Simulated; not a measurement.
# O4Pd2F2S2, a composed functional: a self-consistent calculation at fixed positions

Program: an electronic-structure code (development build), plane waves with its own PAW datasets. The cell is a known structure type with other elements put in, at an estimated volume. It was generated, and needn't be a real material.

## Input

Lengths are in Å, energies in eV and positions fractional. Keys for the starting density, mixing and convergence are left out.

```yaml
crystal:
  lattice:
    - [6.23838745, 0.0, 0.0]
    - [0.0, 5.07440258, 0.0]
    - [-1.2710742, 0.0, 3.97561451]
  atoms:
    - { symbol: O, position: [0.6891, 0.0363, 0.3323] }
    - { symbol: O, position: [0.3109, 0.5363, 0.6677] }
    - { symbol: O, position: [0.3109, 0.9637, 0.6677] }
    - { symbol: O, position: [0.6891, 0.4637, 0.3323] }
    - { symbol: Pd, position: [0.2894, 0.25, 0.1517] }
    - { symbol: Pd, position: [0.7106, 0.75, 0.8483] }
    - { symbol: F, position: [0.8814, 0.25, 0.7818] }
    - { symbol: F, position: [0.1186, 0.75, 0.2182] }
    - { symbol: S, position: [0.8278, 0.25, 0.4245] }
    - { symbol: S, position: [0.1722, 0.75, 0.5755] }
kpoints:
  mp_grid: { grid: [3, 4, 5], shift: [0.5, 0.5, 0.0] }
magnetization:
  spin_polarized: false
scf:
  occupations: { method: fermi_dirac, width: 0.0126 }
  lower_state_search: "off"
hamiltonian:
  pseudopotentials: { kind: paw }
  xc: { exchange: { b88: 0.32, pbe: 0.68 }, correlation: pbe }
basis:
  ecutwfc: 420
```

## Result

- Free energy: -19637.6255 eV per cell, -1963.7626 eV per atom (its zero depends on the PAW datasets)
- Energy extrapolated to zero smearing: -19637.6218 eV per cell
- Valence electrons: 86
- k-points at the start of the run: 16
- Spin: not polarised

Electrons near each atom are the smooth valence density's integral over a sphere (radii in Å: O 0.95, Pd 1.40, F 0.96, S 1.32). The spheres may overlap, only waves up to 11 Å⁻¹ are summed, and the values aren't ionic charges.

| Atom | Electrons |
|---|---|
| O 1 | 6.09 |
| O 2 | 6.09 |
| O 3 | 6.09 |
| O 4 | 6.09 |
| Pd 5 | 16.85 |
| Pd 6 | 16.85 |
| F 7 | 7.00 |
| F 8 | 7.00 |
| S 9 | 10.65 |
| S 10 | 10.65 |

Long-wave Fourier components of the smooth valence density, as its integral over the cell times exp(-iG·r), in electrons:

| h k l | d, Å | Re | Im |
|---|---|---|---|
| 1 0 0 | 5.942 | -2.20 | 0.00 |
| 0 0 1 | 3.976 | 2.15 | 0.00 |
| 1 0 -1 | 3.898 | 9.12 | 0.00 |
| 1 1 0 | 3.859 | -8.46 | 0.00 |
| 1 -1 0 | 3.859 | 8.46 | 0.00 |
| 0 1 1 | 3.130 | -15.1 | 0.00 |
| 0 1 -1 | 3.130 | 15.1 | 0.00 |
| 1 1 -1 | 3.091 | -30.4 | 0.00 |
| 1 -1 -1 | 3.091 | 30.4 | 0.00 |
| 2 0 0 | 2.971 | -34.6 | 0.00 |
| 1 0 1 | 2.919 | -9.55 | 0.00 |
| 2 0 -1 | 2.829 | 6.91 | 0.00 |
| 2 1 0 | 2.564 | 19.8 | 0.00 |
| 2 -1 0 | 2.564 | -19.8 | 0.00 |

This state isn't known to be the ground state.
